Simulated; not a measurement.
# B3SrCa4N6, a composed functional: a self-consistent calculation at fixed positions

Program: an electronic-structure code (development build), plane waves with its own PAW datasets. The cell is a known structure type with other elements put in, then strained and with its atoms displaced. It was generated, and needn't be a real material.

## Input

Lengths are in Å, energies in eV and positions fractional. Keys for the starting density, mixing and convergence are left out.

```yaml
crystal:
  lattice:
    - [-3.441004, 3.546732, 3.391838]
    - [3.525727, -3.71559, 3.645418]
    - [3.63559, 3.910175, -3.560695]
  atoms:
    - { symbol: B, position: [0.987492, 0.474476, 0.507135] }
    - { symbol: B, position: [0.48776, 0.003279, 0.494012] }
    - { symbol: B, position: [0.498104, 0.503845, 0.998232] }
    - { symbol: Sr, position: [0.995854, 0.002354, 0.989307] }
    - { symbol: Ca, position: [0.505254, 0.490351, 0.507807] }
    - { symbol: Ca, position: [0.494458, 0.991853, 0.000186] }
    - { symbol: Ca, position: [0.016572, 0.994778, 0.5042] }
    - { symbol: Ca, position: [0.992543, 0.505682, 0.006356] }
    - { symbol: "N", position: [0.009629, 0.322089, 0.30822] }
    - { symbol: "N", position: [0.303766, 0.988941, 0.310982] }
    - { symbol: "N", position: [0.979711, 0.687324, 0.676538] }
    - { symbol: "N", position: [0.666435, 0.993786, 0.667935] }
    - { symbol: "N", position: [0.313016, 0.326368, 0.009882] }
    - { symbol: "N", position: [0.693176, 0.690451, 0.010922] }
kpoints:
  mp_grid: { grid: [4, 4, 4], shift: [0.0, 0.0, 0.5] }
magnetization:
  spin_polarized: false
scf:
  occupations: { method: cold, width: 0.0799 }
  lower_state_search: "off"
hamiltonian:
  pseudopotentials: { kind: paw }
  xc: { exchange: { pbe: 0.43, rpw86: 0.57 }, correlation: pbesol }
basis:
  ecutwfc: 420
```

## Result

- Free energy: -13709.7331 eV per cell, -979.2667 eV per atom (its zero depends on the PAW datasets)
- Energy extrapolated to zero smearing: -13709.7335 eV per cell
- Valence electrons: 89
- k-points at the start of the run: 32
- Spin: not polarised

Electrons near each atom are the smooth valence density's integral over a sphere (radii in Å: B 1.15, Sr 1.40, Ca 1.40, N 1.02). The spheres may overlap, only waves up to 11 Å⁻¹ are summed, and the values aren't ionic charges.

| Atom | Electrons |
|---|---|
| B 1 | 4.14 |
| B 2 | 4.49 |
| B 3 | 4.69 |
| Sr 4 | 8.79 |
| Ca 5 | 8.56 |
| Ca 6 | 8.53 |
| Ca 7 | 8.55 |
| Ca 8 | 8.55 |
| N 9 | 5.14 |
| N 10 | 5.21 |
| N 11 | 5.13 |
| N 12 | 5.12 |
| N 13 | 5.21 |
| N 14 | 5.25 |

Long-wave Fourier components of the smooth valence density, as its integral over the cell times exp(-iG·r), in electrons:

| h k l | d, Å | Re | Im |
|---|---|---|---|
| 0 0 1 | 5.302 | 6.86 | -0.18 |
| 0 1 -1 | 5.236 | 6.44 | 0.13 |
| 0 1 0 | 5.079 | 6.83 | 0.80 |
| 1 -1 0 | 5.023 | 7.44 | -1.94 |
| 1 0 0 | 4.993 | 7.17 | -0.28 |
| 1 0 -1 | 4.950 | 8.06 | 0.76 |
| 1 -1 1 | 3.721 | -4.09 | 2.65 |
| 1 -1 -1 | 3.576 | -4.93 | 0.71 |
| 1 1 -1 | 3.515 | -4.77 | -0.58 |
| 0 1 -2 | 3.081 | -6.76 | -1.02 |
| 1 0 1 | 3.008 | -7.09 | -0.09 |
| 1 -2 1 | 2.996 | -6.55 | 1.18 |
| 0 1 1 | 2.986 | -7.23 | 0.98 |
| 1 0 -2 | 2.979 | -7.79 | -0.24 |

This state isn't known to be the ground state.
